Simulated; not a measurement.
# CoV2O6, PBE: a self-consistent calculation at fixed positions

Program: an electronic-structure code (development build), plane waves with its own PAW datasets. The cell is strained, with displaced atoms. It was generated, and needn't be a real material.

## Input

Lengths are in Å, energies in eV and positions fractional. Keys for the starting density, mixing and convergence are left out.

```yaml
crystal:
  lattice:
    - [0.062441, 3.546964, -0.006685]
    - [4.606231, -1.691105, 0.117441]
    - [2.286852, 0.055065, -6.016571]
  atoms:
    - { symbol: Co, position: [0.008516, 0.037113, 0.018585] }
    - { symbol: V, position: [0.844657, 0.577203, 0.640981] }
    - { symbol: V, position: [0.15834, 0.398765, 0.342649] }
    - { symbol: O, position: [0.687828, 0.324233, 0.892701] }
    - { symbol: O, position: [0.418999, 0.717513, 0.093668] }
    - { symbol: O, position: [0.993998, 0.961388, 0.712402] }
    - { symbol: O, position: [0.033395, 0.043843, 0.264208] }
    - { symbol: O, position: [0.709141, 0.404884, 0.432241] }
    - { symbol: O, position: [0.358989, 0.652806, 0.542066] }
kpoints:
  mp_grid: { grid: [5, 4, 3], shift: [0.5, 0.5, 0.0] }
magnetization:
  spin_polarized: false
scf:
  occupations: { method: fermi_dirac }
  lower_state_search: "off"
hamiltonian:
  pseudopotentials: { kind: paw }
  xc: pbe
basis:
  ecutwfc: 420
```

## Result

- Free energy: -14354.8702 eV per cell, -1594.9856 eV per atom (its zero depends on the PAW datasets)
- Energy extrapolated to zero smearing: -14354.7680 eV per cell
- Valence electrons: 79
- k-points at the start of the run: 30
- Spin: not polarised

Electrons near each atom are the smooth valence density's integral over a sphere (radii in Å: Co 1.39, V 1.40, O 0.95). The spheres may overlap, only waves up to 11 Å⁻¹ are summed, and the values aren't ionic charges.

| Atom | Electrons |
|---|---|
| Co 1 | 17.41 |
| V 2 | 14.15 |
| V 3 | 13.63 |
| O 4 | 5.69 |
| O 5 | 5.54 |
| O 6 | 5.51 |
| O 7 | 5.81 |
| O 8 | 5.90 |
| O 9 | 5.75 |

Long-wave Fourier components of the smooth valence density, as its integral over the cell times exp(-iG·r), in electrons:

| h k l | d, Å | Re | Im |
|---|---|---|---|
| 0 0 1 | 6.071 | -1.21 | -3.02 |
| 0 1 0 | 4.374 | -3.54 | -2.87 |
| 0 1 1 | 4.287 | 18.0 | -5.59 |
| 1 0 0 | 3.322 | 21.9 | 1.34 |
| 1 -1 0 | 3.250 | 14.1 | 2.78 |
| 0 1 -1 | 3.095 | 29.5 | -2.00 |
| 1 0 1 | 3.090 | -8.67 | -1.13 |
| 0 0 2 | 3.035 | 8.31 | -3.28 |
| 1 -1 -1 | 3.018 | -5.92 | 7.17 |
| 0 1 2 | 3.004 | 22.1 | -4.74 |
| 1 0 -1 | 2.766 | 17.2 | 0.50 |
| 1 -1 1 | 2.734 | 25.0 | 0.07 |
| 1 0 2 | 2.403 | -0.93 | -0.65 |
| 1 -1 -2 | 2.363 | 3.36 | 6.65 |

This state isn't known to be the ground state.
